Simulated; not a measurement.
# C6Al4Zr3, a composed functional: a self-consistent calculation at fixed positions

Program: an electronic-structure code (development build), plane waves with its own PAW datasets. The cell is a slab in vacuum. It was generated, and needn't be a real material.

## Input

Lengths are in Å, energies in eV and positions fractional. Keys for the starting density, mixing and convergence are left out.

```yaml
crystal:
  lattice:
    - [3.417276, 0.0, 0.0]
    - [0.056801, 17.269048, 0.0]
    - [0.0, 0.0, 15.811599]
  atoms:
    - { symbol: C, position: [0.215699, 0.010238, 0.108393] }
    - { symbol: Al, position: [0.272055, 0.431374, 0.113823] }
    - { symbol: C, position: [0.19199, 0.832391, 0.008241] }
    - { symbol: Zr, position: [0.284241, 0.249048, 0.044471] }
    - { symbol: C, position: [0.763489, 0.34657, 0.07547] }
    - { symbol: Al, position: [0.268842, 0.664194, 0.048149] }
    - { symbol: C, position: [0.213277, 0.209855, 0.172981] }
    - { symbol: C, position: [0.272563, 0.53196, 0.094063] }
    - { symbol: Al, position: [0.300122, 0.817828, 0.142528] }
    - { symbol: C, position: [0.224898, 0.69852, 0.170124] }
    - { symbol: Al, position: [0.74042, 0.546157, 0.018959] }
    - { symbol: Zr, position: [0.676665, 0.12626, 0.138332] }
    - { symbol: Zr, position: [0.74749, 0.924003, 0.047592] }
kpoints:
  mp_grid: { grid: [5, 1, 1], shift: [0.0, 0.5, 0.0] }
magnetization:
  spin_polarized: false
scf:
  occupations: { method: fermi_dirac, width: 0.0698 }
  lower_state_search: "off"
hamiltonian:
  pseudopotentials: { kind: paw }
  xc:
    exchange: { pbe: { weight: 1.0, kappa: 0.867, mu: 0.1383 } }
    correlation: lyp
basis:
  ecutwfc: 420
```

## Result

- Free energy: -15955.5249 eV per cell, -1227.3481 eV per atom (its zero depends on the PAW datasets)
- Energy extrapolated to zero smearing: -15955.4215 eV per cell
- Valence electrons: 72
- k-points at the start of the run: 3
- Spin: not polarised

Electrons near each atom are the smooth valence density's integral over a sphere (radii in Å: C 1.06, Al 1.40, Zr 1.40). The spheres may overlap, only waves up to 11 Å⁻¹ are summed, and the values aren't ionic charges.

| Atom | Electrons |
|---|---|
| C 1 | 3.35 |
| Al 2 | 2.37 |
| C 3 | 3.37 |
| Zr 4 | 10.07 |
| C 5 | 3.40 |
| Al 6 | 2.01 |
| C 7 | 3.55 |
| C 8 | 3.77 |
| Al 9 | 2.06 |
| C 10 | 3.29 |
| Al 11 | 2.18 |
| Zr 12 | 9.94 |
| Zr 13 | 9.95 |

Long-wave Fourier components of the smooth valence density, as its integral over the cell times exp(-iG·r), in electrons:

| h k l | d, Å | Re | Im |
|---|---|---|---|
| 0 1 0 | 17.269 | 12.5 | -9.24 |
| 0 0 1 | 15.812 | 56.5 | -34.4 |
| 0 1 1 | 11.662 | 2.49 | -13.1 |
| 0 1 -1 | 11.662 | 16.4 | 0.28 |
| 0 2 0 | 8.634 | -6.36 | -1.25 |
| 0 0 2 | 7.906 | 23.8 | -45.4 |
| 0 2 1 | 7.578 | -10.5 | 6.88 |
| 0 2 -1 | 7.578 | 3.21 | -0.20 |
| 0 1 2 | 7.188 | -6.58 | -8.80 |
| 0 1 -2 | 7.188 | 12.7 | 8.38 |
| 0 2 2 | 5.831 | -4.93 | 13.9 |
| 0 2 -2 | 5.831 | 6.01 | 10.2 |
| 0 3 0 | 5.756 | -6.41 | 12.7 |
| 0 3 1 | 5.409 | -3.82 | 17.5 |

This state isn't known to be the ground state.
